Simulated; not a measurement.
# SnSe4Cu2Zn, r2SCAN: a self-consistent calculation at fixed positions

Program: an electronic-structure code (development build), plane waves with its own PAW datasets. The cell is a crystal's, with a point defect. It was generated, and needn't be a real material.

## Input

Lengths are in Å, energies in eV and positions fractional. Keys for the starting density, mixing and convergence are left out.

```yaml
crystal:
  lattice:
    - [-0.006406, 5.787569, 0.004662]
    - [5.777781, -0.006406, 0.014648]
    - [2.871089, 2.885935, -5.742061]
  atoms:
    - { symbol: Sn, position: [0.494341, 0.492672, 0.999278] }
    - { symbol: Se, position: [0.625497, 0.612983, 0.271486] }
    - { symbol: Cu, position: [0.380784, 0.873179, 0.772868] }
    - { symbol: Se, position: [0.10803, 0.110528, 0.245673] }
    - { symbol: Se, position: [0.871724, 0.323884, 0.78669] }
    - { symbol: Se, position: [0.770735, 0.256655, 0.481084] }
    - { symbol: Cu, position: [0.263921, 0.811425, 0.484445] }
    - { symbol: Zn, position: [0.016148, 0.04432, 0.989165] }
kpoints:
  mp_grid: { grid: [4, 4, 3], shift: [0.5, 0.0, 0.5] }
magnetization:
  spin_polarized: false
scf:
  occupations: { method: cold, width: 0.1312 }
  lower_state_search: "off"
hamiltonian:
  pseudopotentials: { kind: paw }
  xc: r2scan
total_charge: -2
basis:
  ecutwfc: 500
```

## Result

- Free energy: -44519.1226 eV per cell, -5564.8903 eV per atom (its zero depends on the PAW datasets)
- Energy extrapolated to zero smearing: -44519.1224 eV per cell
- Valence electrons: 130
- k-points at the start of the run: 24
- Spin: not polarised

Electrons near each atom are the smooth valence density's integral over a sphere (radii in Å: Sn 1.40, Se 1.40, Cu 1.40, Zn 1.40). The spheres may overlap, only waves up to 11 Å⁻¹ are summed, and the values aren't ionic charges.

| Atom | Electrons |
|---|---|
| Sn 1 | 12.46 |
| Se 2 | 15.19 |
| Cu 3 | 18.62 |
| Se 4 | 15.43 |
| Se 5 | 15.43 |
| Se 6 | 15.27 |
| Cu 7 | 18.45 |
| Zn 8 | 11.82 |

Long-wave Fourier components of the smooth valence density, as its integral over the cell times exp(-iG·r), in electrons:

| h k l | d, Å | Re | Im |
|---|---|---|---|
| 0 0 1 | 5.752 | -4.87 | 0.50 |
| 0 1 0 | 5.174 | 10.7 | -1.02 |
| 1 0 0 | 5.173 | -2.65 | -5.63 |
| 1 0 1 | 5.167 | 3.86 | -2.60 |
| 0 1 1 | 5.153 | -5.05 | -2.27 |
| 1 -1 0 | 4.093 | -11.9 | 1.68 |
| 1 1 1 | 4.084 | -4.97 | 1.20 |
| 1 -1 1 | 3.339 | 32.3 | -39.6 |
| 1 1 0 | 3.338 | 48.8 | -60.9 |
| 1 -1 -1 | 3.331 | 42.7 | 51.4 |
| 1 1 2 | 3.323 | 49.0 | 43.9 |
| 0 1 -1 | 3.202 | -3.09 | -12.6 |
| 1 0 -1 | 3.199 | -1.45 | 5.26 |
| 1 0 2 | 3.194 | -0.34 | -4.14 |

This state isn't known to be the ground state.
